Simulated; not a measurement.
# NS2Cl6Sb, PBEsol: a self-consistent calculation at fixed positions

Program: an electronic-structure code (development build), plane waves with its own PAW datasets. The cell is strained, with displaced atoms. It was generated, and needn't be a real material.

## Input

Lengths are in Å, energies in eV and positions fractional. Keys for the starting density, mixing and convergence are left out.

```yaml
crystal:
  lattice:
    - [-0.005468, -0.040663, 7.197294]
    - [4.654068, -4.052647, 3.617988]
    - [4.694517, 4.093431, -3.62518]
  atoms:
    - { symbol: "N", position: [0.973515, 0.527703, 0.48714] }
    - { symbol: S, position: [0.177369, 0.333824, 0.658922] }
    - { symbol: S, position: [0.807531, 0.666606, 0.294716] }
    - { symbol: Cl, position: [0.311973, 0.714839, 0.323745] }
    - { symbol: Cl, position: [0.715792, 0.292912, 0.729864] }
    - { symbol: Sb, position: [0.999168, 0.022271, 0.995849] }
    - { symbol: Cl, position: [0.257107, 0.168385, 0.174984] }
    - { symbol: Cl, position: [0.229782, 0.839052, 0.807473] }
    - { symbol: Cl, position: [0.759898, 0.193506, 0.174679] }
    - { symbol: Cl, position: [0.778927, 0.810611, 0.810594] }
kpoints:
  mp_grid: { grid: [4, 3, 3], shift: [0.0, 0.5, 0.5] }
magnetization:
  spin_polarized: false
scf:
  occupations: { method: gaussian, width: 0.0913 }
  lower_state_search: "off"
hamiltonian:
  pseudopotentials: { kind: paw }
  xc: pbesol
basis:
  ecutwfc: 420
```

## Result

- Free energy: -14923.2118 eV per cell, -1492.3212 eV per atom (its zero depends on the PAW datasets)
- Energy extrapolated to zero smearing: -14923.2118 eV per cell
- Valence electrons: 74
- k-points at the start of the run: 19
- Spin: not polarised

Electrons near each atom are the smooth valence density's integral over a sphere (radii in Å: N 1.02, S 1.32, Cl 1.28, Sb 1.40). The spheres may overlap, only waves up to 11 Å⁻¹ are summed, and the values aren't ionic charges.

| Atom | Electrons |
|---|---|
| N 1 | 5.67 |
| S 2 | 5.87 |
| S 3 | 6.29 |
| Cl 4 | 6.12 |
| Cl 5 | 6.31 |
| Sb 6 | 13.32 |
| Cl 7 | 6.22 |
| Cl 8 | 6.17 |
| Cl 9 | 6.18 |
| Cl 10 | 6.14 |

Long-wave Fourier components of the smooth valence density, as its integral over the cell times exp(-iG·r), in electrons:

| h k l | d, Å | Re | Im |
|---|---|---|---|
| 0 0 1 | 6.150 | 10.7 | 0.50 |
| 0 1 0 | 6.098 | 10.9 | -1.05 |
| 1 0 -1 | 5.707 | 11.1 | -0.29 |
| 1 1 0 | 5.699 | 11.0 | -3.59 |
| 1 1 -1 | 5.412 | 19.8 | -2.95 |
| 1 0 0 | 5.351 | 18.4 | 1.08 |
| 0 1 1 | 4.674 | 20.1 | -2.95 |
| 0 1 -1 | 4.052 | 20.8 | -4.65 |
| 2 1 -1 | 3.599 | 11.3 | 0.71 |
| 1 0 -2 | 3.550 | 12.8 | -2.34 |
| 1 1 1 | 3.529 | 11.5 | 0.27 |
| 1 2 0 | 3.526 | 14.2 | -4.15 |
| 1 -1 -1 | 3.512 | 13.0 | -0.36 |
| 1 1 -2 | 3.326 | 2.49 | -3.27 |

This state isn't known to be the ground state.
